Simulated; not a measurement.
# Zn2Mn4F8, r2SCAN: a self-consistent calculation at fixed positions

Program: an electronic-structure code (development build), plane waves with its own PAW datasets. The cell is a known structure type with other elements put in, at an estimated volume. It was generated, and needn't be a real material.

## Input

Lengths are in Å, energies in eV and positions fractional. Keys for the starting density, mixing and convergence are left out.

```yaml
crystal:
  lattice:
    - [0.0, 5.938465, 0.0]
    - [5.938465, 0.0, 0.0]
    - [2.969232, 2.969232, -4.7927]
  atoms:
    - { symbol: Zn, position: [0.0, 0.0, 0.0] }
    - { symbol: Zn, position: [0.75, 0.25, 0.5] }
    - { symbol: Mn, position: [0.875, 0.625, 0.75] }
    - { symbol: Mn, position: [0.375, 0.625, 0.25] }
    - { symbol: Mn, position: [0.375, 0.625, 0.75] }
    - { symbol: Mn, position: [0.375, 0.125, 0.25] }
    - { symbol: F, position: [0.613, 0.386, 0.228] }
    - { symbol: F, position: [0.136, 0.409, 0.728] }
    - { symbol: F, position: [0.159, 0.386, 0.228] }
    - { symbol: F, position: [0.136, 0.863, 0.728] }
    - { symbol: F, position: [0.137, 0.864, 0.272] }
    - { symbol: F, position: [0.614, 0.387, 0.772] }
    - { symbol: F, position: [0.591, 0.864, 0.272] }
    - { symbol: F, position: [0.614, 0.841, 0.772] }
kpoints:
  mp_grid: { grid: [4, 4, 4], shift: [0.0, 0.0, 0.5] }
magnetization:
  spin_polarized: false
scf:
  occupations: { method: fermi_dirac }
  lower_state_search: "off"
hamiltonian:
  pseudopotentials: { kind: paw }
  xc: r2scan
basis:
  ecutwfc: 500
```

## Result

- Free energy: -28736.2250 eV per cell, -2052.5875 eV per atom (its zero depends on the PAW datasets)
- Energy extrapolated to zero smearing: -28735.9601 eV per cell
- Valence electrons: 140
- k-points at the start of the run: 11
- Spin: not polarised

Electrons near each atom are the smooth valence density's integral over a sphere (radii in Å: Zn 1.40, Mn 1.40, F 0.96). The spheres may overlap, only waves up to 11 Å⁻¹ are summed, and the values aren't ionic charges.

| Atom | Electrons |
|---|---|
| Zn 1 | 11.19 |
| Zn 2 | 11.19 |
| Mn 3 | 14.64 |
| Mn 4 | 14.64 |
| Mn 5 | 14.64 |
| Mn 6 | 14.64 |
| F 7 | 6.77 |
| F 8 | 6.77 |
| F 9 | 6.77 |
| F 10 | 6.77 |
| F 11 | 6.77 |
| F 12 | 6.77 |
| F 13 | 6.77 |
| F 14 | 6.77 |

Long-wave Fourier components of the smooth valence density, as its integral over the cell times exp(-iG·r), in electrons:

| h k l | d, Å | Re | Im |
|---|---|---|---|
| 0 1 0 | 5.048 | -11.8 | 11.8 |
| 0 1 1 | 5.048 | -11.8 | -11.8 |
| 1 0 0 | 5.048 | -11.8 | -11.8 |
| 1 0 1 | 5.048 | -11.8 | 11.8 |
| 1 -1 1 | 3.158 | 18.1 | 0.00 |
| 1 -1 -1 | 3.158 | 18.1 | 0.00 |
| 1 1 2 | 3.158 | 18.1 | 0.00 |
| 1 1 0 | 3.158 | 18.1 | 0.00 |
| 0 2 1 | 2.969 | 17.6 | 0.00 |
| 2 0 1 | 2.969 | 17.6 | 0.00 |
| 0 1 2 | 2.814 | 21.4 | -21.4 |
| 0 1 -1 | 2.814 | 21.4 | 21.4 |
| 1 0 2 | 2.814 | 21.4 | 21.4 |
| 1 0 -1 | 2.814 | 21.4 | -21.4 |

This state isn't known to be the ground state.
